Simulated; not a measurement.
# K4Ge2As4, a composed functional: a self-consistent calculation at fixed positions

Program: an electronic-structure code (development build), plane waves with its own PAW datasets. The cell is a known structure type with other elements put in, at an estimated volume, with no exact symmetry. It was generated, and needn't be a real material.

## Input

Lengths are in Å, energies in eV and positions fractional. Keys for the starting density, mixing and convergence are left out.

```yaml
crystal:
  lattice:
    - [-0.13209953, 0.04130239, 6.34373178]
    - [6.51271448, -3.52613259, 3.01562439]
    - [6.57732886, 3.39849751, -3.28377745]
  atoms:
    - { symbol: K, position: [0.343267, 0.018936, 0.699656] }
    - { symbol: K, position: [0.667729, 0.98349, 0.318703] }
    - { symbol: K, position: [0.160382, 0.686849, 0.021413] }
    - { symbol: K, position: [0.832916, 0.302502, 0.974689] }
    - { symbol: Ge, position: [0.245615, 0.514217, 0.493794] }
    - { symbol: Ge, position: [0.75181, 0.487646, 0.498849] }
    - { symbol: As, position: [0.340503, 0.77208, 0.43851] }
    - { symbol: As, position: [0.689812, 0.214605, 0.577545] }
    - { symbol: As, position: [0.180632, 0.433199, 0.780592] }
    - { symbol: As, position: [0.837677, 0.558502, 0.235549] }
kpoints:
  mp_grid: { grid: [4, 3, 3], shift: [0.0, 0.0, 0.0] }
magnetization:
  spin_polarized: false
scf:
  occupations: { method: tetrahedron }
  lower_state_search: "off"
hamiltonian:
  pseudopotentials: { kind: paw }
  xc: { exchange: { rpbe: 0.39, pbe: 0.61 }, correlation: lyp }
basis:
  ecutwfc: 420
```

## Result

- Free energy: -34194.2364 eV per cell, -3419.4236 eV per atom (its zero depends on the PAW datasets)
- Valence electrons: 124
- k-points at the start of the run: 19
- Spin: not polarised

Electrons near each atom are the smooth valence density's integral over a sphere (radii in Å: K 1.40, Ge 1.40, As 1.40). The spheres may overlap, only waves up to 11 Å⁻¹ are summed, and the values aren't ionic charges.

| Atom | Electrons |
|---|---|
| K 1 | 7.83 |
| K 2 | 7.84 |
| K 3 | 7.84 |
| K 4 | 7.84 |
| Ge 5 | 13.23 |
| Ge 6 | 13.26 |
| As 7 | 14.22 |
| As 8 | 14.23 |
| As 9 | 14.16 |
| As 10 | 14.24 |

Long-wave Fourier components of the smooth valence density, as its integral over the cell times exp(-iG·r), in electrons:

| h k l | d, Å | Re | Im |
|---|---|---|---|
| 0 1 1 | 6.540 | 31.9 | 0.29 |
| 0 1 0 | 6.197 | -35.6 | -0.62 |
| 0 0 1 | 6.099 | -36.3 | 0.99 |
| 1 0 -1 | 5.799 | -0.03 | -0.93 |
| 1 1 0 | 5.615 | 2.07 | 0.40 |
| 1 0 0 | 4.717 | 0.80 | 0.80 |
| 1 1 -1 | 4.660 | -0.66 | 0.48 |
| 1 -1 -1 | 3.907 | 22.2 | -2.27 |
| 1 0 -2 | 3.827 | -18.8 | 0.10 |
| 1 2 0 | 3.764 | 16.4 | -0.91 |
| 1 1 1 | 3.749 | -20.3 | 3.13 |
| 0 2 1 | 3.728 | -23.6 | -0.15 |
| 0 1 2 | 3.664 | -23.1 | -0.61 |
| 1 -1 -2 | 3.663 | -1.52 | 1.88 |

This state isn't known to be the ground state.
